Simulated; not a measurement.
# K2Yb2S4, PBE +U: a self-consistent calculation at fixed positions

Program: an electronic-structure code (development build), plane waves with its own PAW datasets. The cell matches entry 2020016 of the Crystallography Open Database, at 1.048 times its volume per atom.

## Input

Lengths are in Å, energies in eV and positions fractional. Keys for the starting density, mixing and convergence are left out.

```yaml
crystal:
  lattice:
    - [4.02341254, 2.32292533, 14.76723926]
    - [-2.01170627, 1.16146266, 7.38361963]
    - [0.0, -2.32291517, 7.38361963]
  atoms:
    - { symbol: K, position: [0.0, 0.0, 0.0] }
    - { symbol: K, position: [0.5, 0.0, 0.0] }
    - { symbol: Yb, position: [0.25, 0.5, 0.5] }
    - { symbol: Yb, position: [0.75, 0.5, 0.5] }
    - { symbol: S, position: [0.11673, 0.23346, 0.23346] }
    - { symbol: S, position: [0.61673, 0.23346, 0.23346] }
    - { symbol: S, position: [0.38327, 0.76654, 0.76654] }
    - { symbol: S, position: [0.88327, 0.76654, 0.76654] }
kpoints:
  mp_grid: { grid: [3, 5, 5], shift: [0.0, 0.0, 0.0] }
magnetization:
  spin_polarized: true
scf:
  occupations: { method: fermi_dirac }
hamiltonian:
  pseudopotentials: { kind: paw }
  xc: pbe
  hubbard:
    projectors: all-electron-ortho-atomic
    sites: [{ species: Yb, l: f, u: 3.32, j: 0.61 }]
basis:
  ecutwfc: 420
```

## Result

- Free energy: -34285.9260 eV per cell, -4285.7408 eV per atom (its zero depends on the PAW datasets)
- Energy extrapolated to zero smearing: -34285.8534 eV per cell
- Valence electrons: 90
- k-points at the start of the run: 38 (the crystal's symmetry wasn't imposed)
- Spin: collinear
- Total spin moment of the cell: about 0.0 μB

Electrons near each atom are the smooth valence density's integral over a sphere (radii in Å: K 1.40, Yb 1.40, S 1.32). The spheres may overlap, only waves up to 11 Å⁻¹ are summed, and the values aren't ionic charges. The spin moments are the program's own, from other spheres that don't overlap.

| Atom | Electrons | Spin moment, μB |
|---|---|---|
| K 1 | 7.86 | 0.00 |
| K 2 | 7.86 | 0.00 |
| Yb 3 | 21.93 | -0.65 |
| Yb 4 | 21.93 | 0.65 |
| S 5 | 5.35 | -0.02 |
| S 6 | 5.35 | 0.02 |
| S 7 | 5.35 | -0.02 |
| S 8 | 5.35 | 0.02 |

Long-wave Fourier components of the smooth valence density, as its integral over the cell times exp(-iG·r), in electrons:

| h k l | d, Å | Re | Im |
|---|---|---|---|
| 2 1 1 | 7.384 | -35.0 | 0.00 |
| 4 2 2 | 3.692 | 36.4 | 0.00 |
| 2 0 0 | 3.442 | -22.4 | 0.00 |
| 0 1 0 | 3.442 | -22.4 | 0.00 |
| 0 0 1 | 3.442 | -22.4 | 0.00 |
| 2 1 0 | 3.324 | 33.2 | 0.00 |
| 0 1 1 | 3.324 | 33.2 | 0.00 |
| 2 0 1 | 3.324 | 33.2 | 0.00 |
| 4 1 1 | 2.949 | 51.9 | 0.00 |
| 2 2 1 | 2.949 | 51.9 | 0.00 |
| 2 1 2 | 2.949 | 51.9 | 0.00 |
| 4 2 1 | 2.739 | -17.2 | 0.00 |
| 2 2 2 | 2.739 | -17.2 | 0.00 |
| 4 1 2 | 2.739 | -17.2 | 0.00 |

This state isn't known to be the ground state.
